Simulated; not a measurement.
# Ni4Si12, r2SCAN: a self-consistent calculation at fixed positions

Program: an electronic-structure code (development build), plane waves with its own PAW datasets. The cell is a known structure type with other elements put in, then strained and with its atoms displaced. It was generated, and needn't be a real material.

## Input

Lengths are in Å, energies in eV and positions fractional. Keys for the starting density, mixing and convergence are left out.

```yaml
crystal:
  lattice:
    - [-3.842628, 3.813742, 3.833388]
    - [3.856502, -3.867804, 3.901324]
    - [3.7971, 3.822276, -3.88745]
  atoms:
    - { symbol: Ni, position: [0.5014, 0.498035, 0.507159] }
    - { symbol: Ni, position: [0.001032, 0.971473, 0.508225] }
    - { symbol: Ni, position: [0.445318, 0.987375, 0.961547] }
    - { symbol: Ni, position: [0.02619, 0.49464, 0.002008] }
    - { symbol: Si, position: [0.560187, 0.156738, 0.387152] }
    - { symbol: Si, position: [0.825134, 0.14711, 0.67972] }
    - { symbol: Si, position: [0.516531, 0.856598, 0.679044] }
    - { symbol: Si, position: [0.233179, 0.879876, 0.411741] }
    - { symbol: Si, position: [0.336769, 0.476027, 0.143384] }
    - { symbol: Si, position: [0.639338, 0.774816, 0.142871] }
    - { symbol: Si, position: [0.632755, 0.51088, 0.833331] }
    - { symbol: Si, position: [0.372964, 0.203265, 0.862207] }
    - { symbol: Si, position: [0.145271, 0.293586, 0.505072] }
    - { symbol: Si, position: [0.150201, 0.65774, 0.806186] }
    - { symbol: Si, position: [0.8375, 0.662325, 0.490113] }
    - { symbol: Si, position: [0.856292, 0.334107, 0.206775] }
kpoints:
  mp_grid: { grid: [4, 4, 4], shift: [0.5, 0.5, 0.0] }
magnetization:
  spin_polarized: false
scf:
  occupations: { method: methfessel_paxton, width: 0.0215 }
  lower_state_search: "off"
hamiltonian:
  pseudopotentials: { kind: paw }
  xc: r2scan
basis:
  ecutwfc: 500
```

## Result

- Free energy: -31042.8367 eV per cell, -1940.1773 eV per atom (its zero depends on the PAW datasets)
- Energy extrapolated to zero smearing: -31042.8367 eV per cell
- Valence electrons: 120
- k-points at the start of the run: 32
- Spin: not polarised

Electrons near each atom are the smooth valence density's integral over a sphere (radii in Å: Ni 1.38, Si 1.40). The spheres may overlap, only waves up to 11 Å⁻¹ are summed, and the values aren't ionic charges.

| Atom | Electrons |
|---|---|
| Ni 1 | 18.73 |
| Ni 2 | 19.17 |
| Ni 3 | 18.89 |
| Ni 4 | 18.57 |
| Si 5 | 3.61 |
| Si 6 | 4.03 |
| Si 7 | 4.04 |
| Si 8 | 3.89 |
| Si 9 | 4.03 |
| Si 10 | 3.68 |
| Si 11 | 4.05 |
| Si 12 | 4.40 |
| Si 13 | 3.76 |
| Si 14 | 3.91 |
| Si 15 | 4.14 |
| Si 16 | 3.42 |

Long-wave Fourier components of the smooth valence density, as its integral over the cell times exp(-iG·r), in electrons:

| h k l | d, Å | Re | Im |
|---|---|---|---|
| 0 1 -1 | 5.472 | -4.07 | -6.86 |
| 0 1 0 | 5.449 | -2.69 | 2.53 |
| 1 -1 0 | 5.438 | -1.60 | -3.56 |
| 1 0 -1 | 5.431 | -4.58 | -4.16 |
| 1 0 0 | 5.396 | -3.46 | -7.27 |
| 0 0 1 | 5.373 | -4.39 | 7.06 |
| 1 1 -1 | 3.867 | -57.3 | -4.29 |
| 1 -1 -1 | 3.827 | -57.6 | 5.12 |
| 1 -1 1 | 3.817 | -54.6 | 1.13 |
| 0 2 -1 | 3.170 | -0.25 | -6.64 |
| 1 -2 1 | 3.154 | 0.14 | -4.99 |
| 1 -2 0 | 3.152 | -4.05 | -10.4 |
| 1 1 -2 | 3.150 | -1.89 | 7.26 |
| 2 0 -1 | 3.133 | -2.87 | 0.44 |

This state isn't known to be the ground state.
